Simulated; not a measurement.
# Ni4Dy6, PBE: a self-consistent calculation at fixed positions

Program: an electronic-structure code (development build), plane waves with its own PAW datasets. The cell is a known structure type with other elements put in, at an estimated volume. It was generated, and needn't be a real material.

## Input

Lengths are in Å, energies in eV and positions fractional. Keys for the starting density, mixing and convergence are left out.

```yaml
crystal:
  lattice:
    - [7.670818, 0.0, 0.0]
    - [0.0, 7.670818, 0.0]
    - [0.0, 0.0, 3.71881]
  atoms:
    - { symbol: Ni, position: [0.63399, 0.13399, 0.0] }
    - { symbol: Ni, position: [0.86601, 0.63399, 0.0] }
    - { symbol: Ni, position: [0.36601, 0.86601, 0.0] }
    - { symbol: Ni, position: [0.13399, 0.36601, 0.0] }
    - { symbol: Dy, position: [0.0, 0.0, 0.0] }
    - { symbol: Dy, position: [0.5, 0.5, 0.0] }
    - { symbol: Dy, position: [0.16226, 0.66226, 0.5] }
    - { symbol: Dy, position: [0.33774, 0.16226, 0.5] }
    - { symbol: Dy, position: [0.83774, 0.33774, 0.5] }
    - { symbol: Dy, position: [0.66226, 0.83774, 0.5] }
kpoints:
  mp_grid: { grid: [3, 3, 5], shift: [0.5, 0.5, 0.0] }
magnetization:
  spin_polarized: false
scf:
  occupations: { method: fermi_dirac }
  lower_state_search: "off"
hamiltonian:
  pseudopotentials: { kind: paw }
  xc: pbe
basis:
  ecutwfc: 420
```

## Result

- Free energy: -86972.6745 eV per cell, -8697.2675 eV per atom (its zero depends on the PAW datasets)
- Energy extrapolated to zero smearing: -86970.3652 eV per cell
- Valence electrons: 192
- k-points at the start of the run: 9
- Spin: not polarised

Electrons near each atom are the smooth valence density's integral over a sphere (radii in Å: Ni 1.38, Dy 1.40). The spheres may overlap, only waves up to 11 Å⁻¹ are summed, and the values aren't ionic charges.

| Atom | Electrons |
|---|---|
| Ni 1 | 17.49 |
| Ni 2 | 17.49 |
| Ni 3 | 17.49 |
| Ni 4 | 17.49 |
| Dy 5 | 17.98 |
| Dy 6 | 17.98 |
| Dy 7 | 17.92 |
| Dy 8 | 17.92 |
| Dy 9 | 17.92 |
| Dy 10 | 17.92 |

Long-wave Fourier components of the smooth valence density, as its integral over the cell times exp(-iG·r), in electrons:

| h k l | d, Å | Re | Im |
|---|---|---|---|
| 1 1 0 | 5.424 | -13.9 | 0.00 |
| 1 -1 0 | 5.424 | -13.9 | 0.00 |
| 0 2 0 | 3.835 | -4.07 | 0.00 |
| 2 0 0 | 3.835 | -4.07 | 0.00 |
| 0 0 1 | 3.719 | 30.8 | 0.00 |
| 1 2 0 | 3.430 | 0.93 | 0.00 |
| 1 -2 0 | 3.430 | -0.93 | 0.00 |
| 2 1 0 | 3.430 | -0.93 | 0.00 |
| 2 -1 0 | 3.430 | 0.93 | 0.00 |
| 1 1 1 | 3.067 | 15.4 | 0.00 |
| 1 1 -1 | 3.067 | 15.4 | 0.00 |
| 1 -1 1 | 3.067 | 15.4 | 0.00 |
| 1 -1 -1 | 3.067 | 15.4 | 0.00 |
| 2 2 0 | 2.712 | 33.7 | 0.00 |

This state isn't known to be the ground state.
